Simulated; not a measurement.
# Be8, r2SCAN: a self-consistent calculation at fixed positions

Program: an electronic-structure code (development build), plane waves with its own PAW datasets. The cell is disordered. It was generated, and needn't be a real material.

## Input

Lengths are in Å, energies in eV and positions fractional. Keys for the starting density, mixing and convergence are left out.

```yaml
crystal:
  lattice:
    - [3.9764, 0.410466, 0.511895]
    - [0.183072, 3.805528, 0.582235]
    - [-0.313188, 0.129446, 4.464625]
  atoms:
    - { symbol: Be, position: [0.81963, 0.560295, 0.543397] }
    - { symbol: Be, position: [0.498051, 0.944586, 0.733447] }
    - { symbol: Be, position: [0.818429, 0.766152, 0.088145] }
    - { symbol: Be, position: [0.238926, 0.390548, 0.171734] }
    - { symbol: Be, position: [0.24995, 0.863224, 0.300563] }
    - { symbol: Be, position: [0.707881, 0.308091, 0.972064] }
    - { symbol: Be, position: [0.309186, 0.482496, 0.68526] }
    - { symbol: Be, position: [0.99059, 0.019057, 0.675673] }
kpoints:
  mp_grid: { grid: [5, 5, 4], shift: [0.5, 0.0, 0.5] }
magnetization:
  spin_polarized: false
scf:
  occupations: { method: fermi_dirac }
  lower_state_search: "off"
hamiltonian:
  pseudopotentials: { kind: paw }
  xc: r2scan
basis:
  ecutwfc: 500
```

## Result

- Free energy: -742.6069 eV per cell, -92.8259 eV per atom (its zero depends on the PAW datasets)
- Energy extrapolated to zero smearing: -742.5843 eV per cell
- Valence electrons: 16
- k-points at the start of the run: 50
- Spin: not polarised

Electrons near each atom are the smooth valence density's integral over a sphere (radii in Å: Be 1.31). The spheres may overlap, only waves up to 11 Å⁻¹ are summed, and the values aren't ionic charges.

| Atom | Electrons |
|---|---|
| Be 1 | 2.42 |
| Be 2 | 2.40 |
| Be 3 | 2.44 |
| Be 4 | 2.25 |
| Be 5 | 2.30 |
| Be 6 | 2.45 |
| Be 7 | 2.47 |
| Be 8 | 2.51 |

Long-wave Fourier components of the smooth valence density, as its integral over the cell times exp(-iG·r), in electrons:

| h k l | d, Å | Re | Im |
|---|---|---|---|
| 0 0 1 | 4.405 | 0.10 | 1.10 |
| 1 0 0 | 3.972 | 0.35 | -0.05 |
| 0 1 0 | 3.746 | -0.35 | 0.67 |
| 0 1 1 | 3.125 | 0.38 | -0.24 |
| 1 0 1 | 2.998 | -0.92 | 0.27 |
| 1 1 0 | 2.971 | -0.04 | 0.29 |
| 1 0 -1 | 2.904 | 0.31 | 1.04 |
| 1 1 1 | 2.666 | -0.02 | 0.86 |
| 0 1 -1 | 2.643 | -0.32 | -0.71 |
| 1 -1 0 | 2.532 | 0.11 | -0.15 |
| 1 1 -1 | 2.301 | -0.08 | 0.15 |
| 1 -1 -1 | 2.289 | 0.27 | -0.01 |
| 0 0 2 | 2.203 | -0.24 | -0.51 |
| 1 -1 1 | 2.112 | -0.12 | 0.09 |

This state isn't known to be the ground state.
